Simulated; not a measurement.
# Hf4Sb8, a composed functional: a self-consistent calculation at fixed positions

Program: an electronic-structure code (development build), plane waves with its own PAW datasets. The cell is a slab in vacuum. It was generated, and needn't be a real material.

## Input

Lengths are in Å, energies in eV and positions fractional. Keys for the starting density, mixing and convergence are left out.

```yaml
crystal:
  lattice:
    - [4.164901, 0.0, 0.0]
    - [-0.041048, 4.547923, 0.0]
    - [0.0, 0.0, 31.58116101]
  atoms:
    - { symbol: Hf, position: [0.726572, 0.353093, 0.34466231] }
    - { symbol: Hf, position: [0.705349, 0.874585, 0.62550915] }
    - { symbol: Hf, position: [0.208494, 0.355055, 0.47152477] }
    - { symbol: Hf, position: [0.235725, 0.874418, 0.7308522] }
    - { symbol: Sb, position: [0.749226, 0.878003, 0.27410455] }
    - { symbol: Sb, position: [0.746997, 0.405158, 0.53906384] }
    - { symbol: Sb, position: [0.238985, 0.337873, 0.2691478] }
    - { symbol: Sb, position: [0.234336, 0.893076, 0.53995369] }
    - { symbol: Sb, position: [0.744069, 0.819182, 0.43544101] }
    - { symbol: Sb, position: [0.766754, 0.443313, 0.704125] }
    - { symbol: Sb, position: [0.216723, 0.824425, 0.3748006] }
    - { symbol: Sb, position: [0.256424, 0.380704, 0.65077875] }
kpoints:
  mp_grid: { grid: [4, 4, 1], shift: [0.5, 0.5, 0.0] }
magnetization:
  spin_polarized: false
scf:
  occupations: { method: fermi_dirac, width: 0.0729 }
  lower_state_search: "off"
hamiltonian:
  pseudopotentials: { kind: paw }
  xc: { exchange: { slater: 0.28, b88: 0.72 }, correlation: pbesol }
efield:
  axis: 3
  dipole_correction: true
basis:
  ecutwfc: 420
```

## Result

- Free energy: -114281.8227 eV per cell, -9523.4852 eV per atom (its zero depends on the PAW datasets)
- Energy extrapolated to zero smearing: -114281.7409 eV per cell
- Valence electrons: 224
- k-points at the start of the run: 8
- Spin: not polarised

Electrons near each atom are the smooth valence density's integral over a sphere (radii in Å: Hf 1.40, Sb 1.40). The spheres may overlap, only waves up to 11 Å⁻¹ are summed, and the values aren't ionic charges.

| Atom | Electrons |
|---|---|
| Hf 1 | 23.73 |
| Hf 2 | 23.69 |
| Hf 3 | 23.79 |
| Hf 4 | 23.68 |
| Sb 5 | 13.07 |
| Sb 6 | 13.15 |
| Sb 7 | 13.06 |
| Sb 8 | 13.11 |
| Sb 9 | 13.16 |
| Sb 10 | 13.29 |
| Sb 11 | 13.16 |
| Sb 12 | 13.27 |

Long-wave Fourier components of the smooth valence density, as its integral over the cell times exp(-iG·r), in electrons:

| h k l | d, Å | Re | Im |
|---|---|---|---|
| 0 0 1 | 31.581 | -131 | 5.75 |
| 0 0 2 | 15.791 | -19.9 | -1.71 |
| 0 0 3 | 10.527 | 49.4 | -6.87 |
| 0 0 4 | 7.895 | 16.6 | 7.97 |
| 0 0 5 | 6.316 | -38.7 | -2.05 |
| 0 0 6 | 5.263 | 2.95 | 1.70 |
| 0 1 0 | 4.548 | -3.56 | 4.18 |
| 0 0 7 | 4.512 | 0.56 | -10.5 |
| 0 1 1 | 4.502 | -15.4 | 14.8 |
| 0 1 -1 | 4.502 | 30.4 | -11.4 |
| 0 1 2 | 4.370 | 3.61 | -19.6 |
| 0 1 -2 | 4.370 | -22.3 | 2.55 |
| 0 1 3 | 4.175 | 11.6 | 10.3 |
| 0 1 -3 | 4.175 | -6.80 | 2.91 |

This state isn't known to be the ground state.
